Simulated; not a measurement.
# DyO6C3H3, BLYP: a self-consistent calculation at fixed positions

Program: an electronic-structure code (development build), plane waves with its own PAW datasets. The cell comes from a database entry, at a slightly scaled volume.

## Input

Lengths are in Å, energies in eV and positions fractional. Keys for the starting density, mixing and convergence are left out.

```yaml
crystal:
  lattice:
    - [5.142893, 2.969248, 1.30487]
    - [-5.142893, 2.969248, 1.30487]
    - [0.0, -5.938506, 1.30487]
  atoms:
    - { symbol: Dy, position: [0.06803, 0.06803, 0.06803] }
    - { symbol: O, position: [0.1817, 0.1818, 0.785] }
    - { symbol: O, position: [0.785, 0.1817, 0.1818] }
    - { symbol: O, position: [0.1818, 0.785, 0.1817] }
    - { symbol: O, position: [0.4791, 0.4792, 0.7302] }
    - { symbol: O, position: [0.7302, 0.4791, 0.4792] }
    - { symbol: O, position: [0.4792, 0.7302, 0.4791] }
    - { symbol: C, position: [0.4575, 0.4574, 0.9191] }
    - { symbol: C, position: [0.9191, 0.4575, 0.4574] }
    - { symbol: C, position: [0.4574, 0.9191, 0.4575] }
    - { symbol: H, position: [0.693896, 0.693796, 0.213875] }
    - { symbol: H, position: [0.213875, 0.693896, 0.693796] }
    - { symbol: H, position: [0.693796, 0.213875, 0.693896] }
kpoints:
  mp_grid: { grid: [5, 5, 5], shift: [0.0, 0.0, 0.0] }
magnetization:
  spin_polarized: false
scf:
  occupations: { method: fermi_dirac }
  lower_state_search: "off"
hamiltonian:
  pseudopotentials: { kind: paw }
  xc: blyp
basis:
  ecutwfc: 420
```

## Result

- Free energy: -14845.3970 eV per cell, -1141.9536 eV per atom (its zero depends on the PAW datasets)
- Energy extrapolated to zero smearing: -14845.2056 eV per cell
- Valence electrons: 71
- k-points at the start of the run: 23
- Spin: not polarised

Electrons near each atom are the smooth valence density's integral over a sphere (radii in Å: Dy 1.40, O 0.95, C 1.06, H 0.66). The spheres may overlap, only waves up to 11 Å⁻¹ are summed, and the values aren't ionic charges.

| Atom | Electrons |
|---|---|
| Dy 1 | 17.75 |
| O 2 | 6.02 |
| O 3 | 6.02 |
| O 4 | 6.02 |
| O 5 | 6.00 |
| O 6 | 6.00 |
| O 7 | 6.00 |
| C 8 | 5.74 |
| C 9 | 5.74 |
| C 10 | 5.74 |
| H 11 | 0.93 |
| H 12 | 0.93 |
| H 13 | 0.93 |

Long-wave Fourier components of the smooth valence density, as its integral over the cell times exp(-iG·r), in electrons:

| h k l | d, Å | Re | Im |
|---|---|---|---|
| 0 1 -1 | 5.143 | 14.9 | 0.00 |
| 1 0 -1 | 5.143 | 14.9 | 0.00 |
| 1 -1 0 | 5.143 | 14.9 | 0.00 |
| 0 0 1 | 3.584 | 4.62 | -5.78 |
| 0 1 0 | 3.584 | 4.62 | -5.78 |
| 1 0 0 | 3.584 | 4.62 | -5.78 |
| 1 1 -2 | 2.969 | -0.87 | -0.81 |
| 1 -2 1 | 2.969 | -0.87 | -0.81 |
| 2 -1 -1 | 2.969 | -0.87 | 0.81 |
| 1 -1 1 | 2.940 | 15.1 | 9.96 |
| 1 -1 -1 | 2.940 | 15.1 | -9.96 |
| 1 1 -1 | 2.940 | 15.1 | 9.96 |
| 0 2 -2 | 2.571 | 20.0 | 0.01 |
| 2 0 -2 | 2.571 | 20.0 | -0.01 |

This state isn't known to be the ground state.
